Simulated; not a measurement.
# Nb2S2C, r2SCAN: a self-consistent calculation at fixed positions

Program: an electronic-structure code (development build), plane waves with its own PAW datasets. The cell matches entry 1532143 of the Crystallography Open Database, at 0.997 times its volume per atom.

## Input

Lengths are in Å, energies in eV and positions fractional. Keys for the starting density, mixing and convergence are left out.

```yaml
crystal:
  lattice:
    - [1.635564, 2.832873, 0.0]
    - [-1.635564, 2.832873, 0.0]
    - [0.0, -1.888582, 8.480886]
  atoms:
    - { symbol: Nb, position: [0.374, 0.374, 0.122] }
    - { symbol: Nb, position: [0.626, 0.626, 0.878] }
    - { symbol: S, position: [0.23, 0.23, 0.69] }
    - { symbol: S, position: [0.77, 0.77, 0.31] }
    - { symbol: C, position: [0.0, 0.0, 0.0] }
kpoints:
  mp_grid: { grid: [6, 6, 2], shift: [0.0, 0.0, 0.0] }
magnetization:
  spin_polarized: false
scf:
  occupations: { method: fermi_dirac }
  lower_state_search: "off"
hamiltonian:
  pseudopotentials: { kind: paw }
  xc: r2scan
basis:
  ecutwfc: 500
```

## Result

- Free energy: -11195.0033 eV per cell, -2239.0007 eV per atom (its zero depends on the PAW datasets)
- Energy extrapolated to zero smearing: -11194.9811 eV per cell
- Valence electrons: 42
- k-points at the start of the run: 26
- Spin: not polarised

Electrons near each atom are the smooth valence density's integral over a sphere (radii in Å: Nb 1.40, S 1.32, C 1.06). The spheres may overlap, only waves up to 11 Å⁻¹ are summed, and the values aren't ionic charges.

| Atom | Electrons |
|---|---|
| Nb 1 | 11.87 |
| Nb 2 | 11.87 |
| S 3 | 5.45 |
| S 4 | 5.45 |
| C 5 | 4.24 |

Long-wave Fourier components of the smooth valence density, as its integral over the cell times exp(-iG·r), in electrons:

| h k l | d, Å | Re | Im |
|---|---|---|---|
| 0 0 1 | 8.481 | 16.7 | 0.00 |
| 0 0 2 | 4.240 | -1.92 | 0.00 |
| 0 0 3 | 2.827 | -1.90 | 0.00 |
| 1 0 0 | 2.816 | -6.00 | 0.00 |
| 0 1 0 | 2.816 | -6.00 | 0.00 |
| 1 1 -1 | 2.816 | -6.00 | 0.00 |
| 1 0 -1 | 2.765 | -2.34 | 0.00 |
| 0 1 -1 | 2.765 | -2.34 | 0.00 |
| 1 1 0 | 2.765 | -2.34 | 0.00 |
| 1 0 1 | 2.588 | -5.77 | 0.00 |
| 0 1 1 | 2.588 | -5.77 | 0.00 |
| 1 1 -2 | 2.588 | -5.77 | 0.00 |
| 1 0 -2 | 2.475 | 11.1 | 0.00 |
| 0 1 -2 | 2.475 | 11.1 | 0.00 |

This state isn't known to be the ground state.
